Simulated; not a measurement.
# LaPtGe3, PBE: a self-consistent calculation at fixed positions

Program: an electronic-structure code (development build), plane waves with its own PAW datasets. The cell is a known structure type with other elements put in, at an estimated volume. It was generated, and needn't be a real material.

## Input

Lengths are in Å, energies in eV and positions fractional. Keys for the starting density, mixing and convergence are left out.

```yaml
crystal:
  lattice:
    - [0.0, 4.474949, 0.0]
    - [4.474949, 0.0, 0.0]
    - [2.237474, 2.237474, -5.044381]
  atoms:
    - { symbol: La, position: [0.0, 0.0, 0.0] }
    - { symbol: Pt, position: [0.64751, 0.64751, 0.70498] }
    - { symbol: Ge, position: [0.4045, 0.4045, 0.191] }
    - { symbol: Ge, position: [0.75688, 0.25688, 0.48624] }
    - { symbol: Ge, position: [0.25688, 0.75688, 0.48624] }
kpoints:
  mp_grid: { grid: [5, 5, 4], shift: [0.5, 0.5, 0.5] }
magnetization:
  spin_polarized: false
scf:
  occupations: { method: gaussian, width: 0.0138 }
  lower_state_search: "off"
hamiltonian:
  pseudopotentials: { kind: paw }
  xc: pbe
basis:
  ecutwfc: 420
```

## Result

- Free energy: -31661.8031 eV per cell, -6332.3606 eV per atom (its zero depends on the PAW datasets)
- Energy extrapolated to zero smearing: -31661.8030 eV per cell
- Valence electrons: 71
- k-points at the start of the run: 30
- Spin: not polarised

Electrons near each atom are the smooth valence density's integral over a sphere (radii in Å: La 1.40, Pt 1.40, Ge 1.40). The spheres may overlap, only waves up to 11 Å⁻¹ are summed, and the values aren't ionic charges.

| Atom | Electrons |
|---|---|
| La 1 | 8.13 |
| Pt 2 | 17.22 |
| Ge 3 | 13.16 |
| Ge 4 | 13.15 |
| Ge 5 | 13.15 |

Long-wave Fourier components of the smooth valence density, as its integral over the cell times exp(-iG·r), in electrons:

| h k l | d, Å | Re | Im |
|---|---|---|---|
| 0 0 1 | 5.044 | -16.4 | 1.03 |
| 0 1 0 | 4.091 | -11.4 | 4.55 |
| 0 1 1 | 4.091 | -11.4 | -4.56 |
| 1 0 0 | 4.091 | -11.4 | 4.55 |
| 1 0 1 | 4.091 | -11.4 | -4.56 |
| 1 1 1 | 3.164 | 5.71 | 0.00 |
| 1 -1 0 | 3.164 | 5.72 | 0.00 |
| 1 0 -1 | 2.688 | 14.4 | -5.39 |
| 0 1 2 | 2.688 | 14.4 | 5.39 |
| 0 1 -1 | 2.688 | 14.4 | -5.39 |
| 1 0 2 | 2.688 | 14.4 | 5.39 |
| 1 1 0 | 2.680 | 21.7 | -2.41 |
| 1 -1 -1 | 2.680 | 21.7 | -2.40 |
| 1 1 2 | 2.680 | 21.7 | 2.41 |

This state isn't known to be the ground state.
